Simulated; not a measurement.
# BiFK2Cs4, PBEsol: a self-consistent calculation at fixed positions

Program: an electronic-structure code (development build), plane waves with its own PAW datasets. The system is an isolated atom, molecule or cluster in a periodic box.

## Input

Lengths are in Å, energies in eV and positions fractional. Keys for the starting density, mixing and convergence are left out.

```yaml
crystal:
  lattice:
    - [14.644011, 0.0, 0.0]
    - [0.0, 17.984443, 0.0]
    - [0.0, 0.0, 16.487634]
  atoms:
    - { symbol: Bi, position: [0.596219639, 0.484350551, 0.444209651] }
    - { symbol: F, position: [0.503343044, 0.53669559, 0.525447148] }
    - { symbol: K, position: [0.390128963, 0.594974721, 0.618084626] }
    - { symbol: Cs, position: [0.58806096, 0.455717219, 0.68424842] }
    - { symbol: Cs, position: [0.355503461, 0.399696802, 0.507031394] }
    - { symbol: Cs, position: [0.563346662, 0.289472222, 0.334967105] }
    - { symbol: Cs, position: [0.405136177, 0.62474706, 0.377808236] }
    - { symbol: K, position: [0.644496539, 0.710527778, 0.31575158] }
kpoints:
  mp_grid: { grid: [1, 1, 1], shift: [0.0, 0.0, 0.0] }
magnetization:
  spin_polarized: false
scf:
  occupations: { method: methfessel_paxton, width: 0.0406 }
  lower_state_search: "off"
hamiltonian:
  pseudopotentials: { kind: paw }
  xc: pbesol
basis:
  ecutwfc: 420
```

## Result

- Free energy: -38415.7014 eV per cell, -4801.9627 eV per atom (its zero depends on the PAW datasets)
- Energy extrapolated to zero smearing: -38415.7037 eV per cell
- Valence electrons: 76
- k-points at the start of the run: 1
- Spin: not polarised

Electrons near each atom are the smooth valence density's integral over a sphere (radii in Å: Bi 1.40, F 0.96, K 1.40, Cs 1.40). The spheres may overlap, only waves up to 11 Å⁻¹ are summed, and the values aren't ionic charges.

| Atom | Electrons |
|---|---|
| Bi 1 | 12.83 |
| F 2 | 6.69 |
| K 3 | 7.83 |
| Cs 4 | 6.66 |
| Cs 5 | 6.66 |
| Cs 6 | 6.66 |
| Cs 7 | 6.67 |
| K 8 | 7.79 |

Long-wave Fourier components of the smooth valence density, as its integral over the cell times exp(-iG·r), in electrons:

| h k l | d, Å | Re | Im |
|---|---|---|---|
| 0 1 0 | 17.984 | -54.5 | 4.03 |
| 0 0 1 | 16.488 | -53.3 | -11.2 |
| 1 0 0 | 14.644 | -58.3 | 6.16 |
| 0 1 1 | 12.153 | 44.5 | -2.12 |
| 0 1 -1 | 12.153 | 38.4 | -0.74 |
| 1 1 0 | 11.356 | 43.5 | -3.81 |
| 1 -1 0 | 11.356 | 41.6 | -0.07 |
| 1 0 1 | 10.949 | 49.8 | 7.54 |
| 1 0 -1 | 10.949 | 32.5 | -8.37 |
| 1 1 1 | 9.352 | -36.4 | 5.68 |
| 1 1 -1 | 9.352 | -30.5 | -3.33 |
| 1 -1 1 | 9.352 | -33.5 | -4.14 |
| 1 -1 -1 | 9.352 | -29.6 | 1.68 |
| 0 2 0 | 8.992 | 18.3 | -4.40 |

This state isn't known to be the ground state.
